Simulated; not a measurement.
# Ge2Ta6, r2SCAN: a self-consistent calculation at fixed positions

Program: an electronic-structure code (development build), plane waves with its own PAW datasets. The cell is a known structure type with other elements put in, at an estimated volume. It was generated, and needn't be a real material.

## Input

Lengths are in Å, energies in eV and positions fractional. Keys for the starting density, mixing and convergence are left out.

```yaml
crystal:
  lattice:
    - [5.20021, 0.0, 0.0]
    - [0.0, 5.20021, 0.0]
    - [0.0, 0.0, 5.20021]
  atoms:
    - { symbol: Ge, position: [0.0, 0.0, 0.0] }
    - { symbol: Ge, position: [0.5, 0.5, 0.5] }
    - { symbol: Ta, position: [0.25, 0.0, 0.5] }
    - { symbol: Ta, position: [0.5, 0.75, 0.0] }
    - { symbol: Ta, position: [0.75, 0.0, 0.5] }
    - { symbol: Ta, position: [0.5, 0.25, 0.0] }
    - { symbol: Ta, position: [0.0, 0.5, 0.75] }
    - { symbol: Ta, position: [0.0, 0.5, 0.25] }
kpoints:
  mp_grid: { grid: [4, 4, 4], shift: [0.0, 0.0, 0.0] }
magnetization:
  spin_polarized: false
scf:
  occupations: { method: gaussian, width: 0.1655 }
  lower_state_search: "off"
hamiltonian:
  pseudopotentials: { kind: paw }
  xc: r2scan
basis:
  ecutwfc: 500
```

## Result

- Free energy: -68273.2916 eV per cell, -8534.1614 eV per atom (its zero depends on the PAW datasets)
- Energy extrapolated to zero smearing: -68273.2316 eV per cell
- Valence electrons: 106
- k-points at the start of the run: 10
- Spin: not polarised

Electrons near each atom are the smooth valence density's integral over a sphere (radii in Å: Ge 1.40, Ta 1.40). The spheres may overlap, only waves up to 11 Å⁻¹ are summed, and the values aren't ionic charges.

| Atom | Electrons |
|---|---|
| Ge 1 | 13.16 |
| Ge 2 | 13.16 |
| Ta 3 | 11.28 |
| Ta 4 | 11.28 |
| Ta 5 | 11.28 |
| Ta 6 | 11.28 |
| Ta 7 | 11.28 |
| Ta 8 | 11.28 |

Long-wave Fourier components of the smooth valence density, as the integral over the cell of the density times exp(-iG·r), in electrons:

| h k l | d, Å | Re | Im |
|---|---|---|---|
| 0 1 1 | 3.677 | 5.19 | 0.00 |
| 0 1 -1 | 3.677 | 5.19 | 0.00 |
| 1 0 1 | 3.677 | 5.19 | 0.00 |
| 1 0 -1 | 3.677 | 5.19 | 0.00 |
| 1 1 0 | 3.677 | 5.19 | 0.00 |
| 1 -1 0 | 3.677 | 5.19 | 0.00 |
| 0 0 2 | 2.600 | 28.7 | 0.00 |
| 0 2 0 | 2.600 | 28.7 | 0.00 |
| 2 0 0 | 2.600 | 28.7 | 0.00 |
| 0 1 2 | 2.326 | 18.0 | 0.00 |
| 0 1 -2 | 2.326 | 18.0 | 0.00 |
| 0 2 1 | 2.326 | -18.0 | 0.00 |
| 0 2 -1 | 2.326 | -18.0 | 0.00 |
| 1 0 2 | 2.326 | -18.0 | 0.00 |

This state isn't known to be the ground state.
